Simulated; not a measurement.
# O2Rb2H2, Hartree-Fock: a self-consistent calculation at fixed positions

Program: an electronic-structure code (development build), plane waves with its own PAW datasets. The cell is a known structure type with other elements put in, at an estimated volume. It was generated, and needn't be a real material.

## Input

Lengths are in Å, energies in eV and positions fractional. Keys for the starting density, mixing and convergence are left out.

```yaml
crystal:
  lattice:
    - [4.022424, 0.0, 0.0]
    - [0.0, 4.015396, 0.0]
    - [1.611254, 0.0, 6.686301]
  atoms:
    - { symbol: O, position: [0.937, 0.25, 0.227] }
    - { symbol: O, position: [0.063, 0.75, 0.773] }
    - { symbol: Rb, position: [0.491, 0.25, 0.829] }
    - { symbol: Rb, position: [0.509, 0.75, 0.171] }
    - { symbol: H, position: [0.668, 0.25, 0.386] }
    - { symbol: H, position: [0.332, 0.75, 0.614] }
kpoints:
  mp_grid: { grid: [3, 3, 2], shift: [0, 0, 0] }
magnetization:
  spin_polarized: false
scf:
  occupations: { method: fermi_dirac }
hamiltonian:
  pseudopotentials: { kind: paw }
  xc: hf
basis:
  ecutwfc: 420
```

## Result

The hybrid ran on the mesh above. Its free energy and density were then corrected to a 5×5×3 mesh, by adding the change that a PBE run showed between the two meshes.

- Free energy: -7601.3708 eV per cell, -1266.8951 eV per atom (its zero depends on the PAW datasets)
- Valence electrons: 32
- k-points at the start of the run: 8
- Spin: not polarised

Electrons near each atom are the smooth valence density's integral over a sphere (radii in Å: O 0.95, Rb 1.40, H 0.66). The spheres may overlap, only waves up to 11 Å⁻¹ are summed, and the values aren't ionic charges.

| Atom | Electrons |
|---|---|
| O 1 | 5.56 |
| O 2 | 5.56 |
| Rb 3 | 7.50 |
| Rb 4 | 7.50 |
| H 5 | 0.58 |
| H 6 | 0.58 |

Long-wave Fourier components of the smooth valence density, as its integral over the cell times exp(-iG·r), in electrons:

| h k l | d, Å | Re | Im |
|---|---|---|---|
| 0 0 1 | 6.686 | 7.46 | 0.00 |
| 1 0 0 | 3.910 | -1.67 | 0.00 |
| 1 0 1 | 3.784 | 1.96 | 0.00 |
| 0 1 1 | 3.442 | -2.06 | 0.00 |
| 0 1 -1 | 3.442 | 2.06 | 0.00 |
| 0 0 2 | 3.343 | -14.6 | 0.00 |
| 1 0 -1 | 3.076 | -7.27 | 0.00 |
| 1 0 2 | 2.898 | -3.05 | 0.00 |
| 1 1 0 | 2.801 | 3.89 | 0.00 |
| 1 -1 0 | 2.801 | -3.89 | 0.00 |
| 1 1 1 | 2.754 | -14.3 | 0.00 |
| 1 -1 1 | 2.754 | 14.3 | 0.00 |
| 0 1 2 | 2.569 | 4.25 | 0.00 |
| 0 1 -2 | 2.569 | -4.25 | 0.00 |

This state isn't known to be the ground state.
